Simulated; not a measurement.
# Pb4Ni6S4, PBE: a self-consistent calculation at fixed positions

Program: an electronic-structure code (development build), plane waves with its own PAW datasets. The cell is a crystal's, with a point defect. It was generated, and needn't be a real material.

## Input

Lengths are in Å, energies in eV and positions fractional. Keys for the starting density, mixing and convergence are left out.

```yaml
crystal:
  lattice:
    - [-0.092368, -6.361982, -4.599891]
    - [-0.088578, 3.130719, -4.528788]
    - [5.377419, 0.002188, 0.110033]
  atoms:
    - { symbol: Pb, position: [0.995814, 0.991942, 0.058836] }
    - { symbol: Pb, position: [0.522052, 0.529343, 0.489371] }
    - { symbol: Pb, position: [0.990959, 0.537275, 0.485208] }
    - { symbol: Pb, position: [0.504913, 0.01324, 0.037384] }
    - { symbol: Ni, position: [0.013386, 0.985116, 0.514101], spin: 2.0 }
    - { symbol: Ni, position: [0.505544, 0.525718, 0.009853], spin: 2.0 }
    - { symbol: Ni, position: [0.256918, 0.718875, 0.79], spin: 2.0 }
    - { symbol: S, position: [0.731628, 0.248151, 0.232237] }
    - { symbol: Ni, position: [0.269153, 0.236782, 0.762111], spin: 2.0 }
    - { symbol: Ni, position: [0.798399, 0.739656, 0.240836], spin: 2.0 }
    - { symbol: S, position: [0.204823, 0.503243, 0.078732] }
    - { symbol: Ni, position: [0.709399, 0.02184, 0.639098], spin: 2.0 }
    - { symbol: S, position: [0.281382, 0.02618, 0.449888] }
    - { symbol: S, position: [0.814163, 0.505858, 0.911337] }
kpoints:
  mp_grid: { grid: [3, 3, 4], shift: [0.5, 0.5, 0.5] }
magnetization:
  spin_polarized: true
scf:
  occupations: { method: fermi_dirac }
hamiltonian:
  pseudopotentials: { kind: paw }
  xc: pbe
total_charge: -1
basis:
  ecutwfc: 420
```

## Result

- Free energy: -86254.5944 eV per cell, -6161.0425 eV per atom (its zero depends on the PAW datasets)
- Energy extrapolated to zero smearing: -86254.4712 eV per cell
- Valence electrons: 189
- k-points at the start of the run: 18
- Spin: collinear, with every site's spin moment under 0.01 μB

Electrons near each atom are the smooth valence density's integral over a sphere (radii in Å: Pb 1.40, Ni 1.38, S 1.32). The spheres may overlap, only waves up to 11 Å⁻¹ are summed, and the values aren't ionic charges.

| Atom | Electrons |
|---|---|
| Pb 1 | 12.25 |
| Pb 2 | 12.12 |
| Pb 3 | 12.31 |
| Pb 4 | 12.26 |
| Ni 5 | 18.03 |
| Ni 6 | 17.79 |
| Ni 7 | 17.96 |
| S 8 | 5.59 |
| Ni 9 | 18.06 |
| Ni 10 | 18.29 |
| S 11 | 5.62 |
| Ni 12 | 17.39 |
| S 13 | 5.68 |
| S 14 | 5.50 |

Long-wave Fourier components of the smooth valence density, as its integral over the cell times exp(-iG·r), in electrons:

| h k l | d, Å | Re | Im |
|---|---|---|---|
| 1 0 0 | 7.847 | 0.00 | 0.94 |
| 0 1 0 | 5.502 | 9.29 | 17.3 |
| 0 0 1 | 5.374 | -1.13 | 14.6 |
| 1 1 0 | 4.549 | 13.3 | 16.9 |
| 1 0 -1 | 4.483 | -59.6 | -1.06 |
| 1 -1 0 | 4.462 | 33.4 | 0.94 |
| 1 0 1 | 4.386 | 7.21 | -18.0 |
| 2 0 0 | 3.924 | -0.89 | 2.36 |
| 0 1 -1 | 3.908 | -27.8 | -5.73 |
| 0 1 1 | 3.784 | -0.25 | 9.61 |
| 1 1 -1 | 3.543 | 9.60 | -14.1 |
| 1 -1 1 | 3.455 | -15.0 | -14.1 |
| 1 -1 -1 | 3.412 | 13.4 | 15.4 |
| 1 1 1 | 3.405 | -5.52 | 3.01 |

This state isn't known to be the ground state.
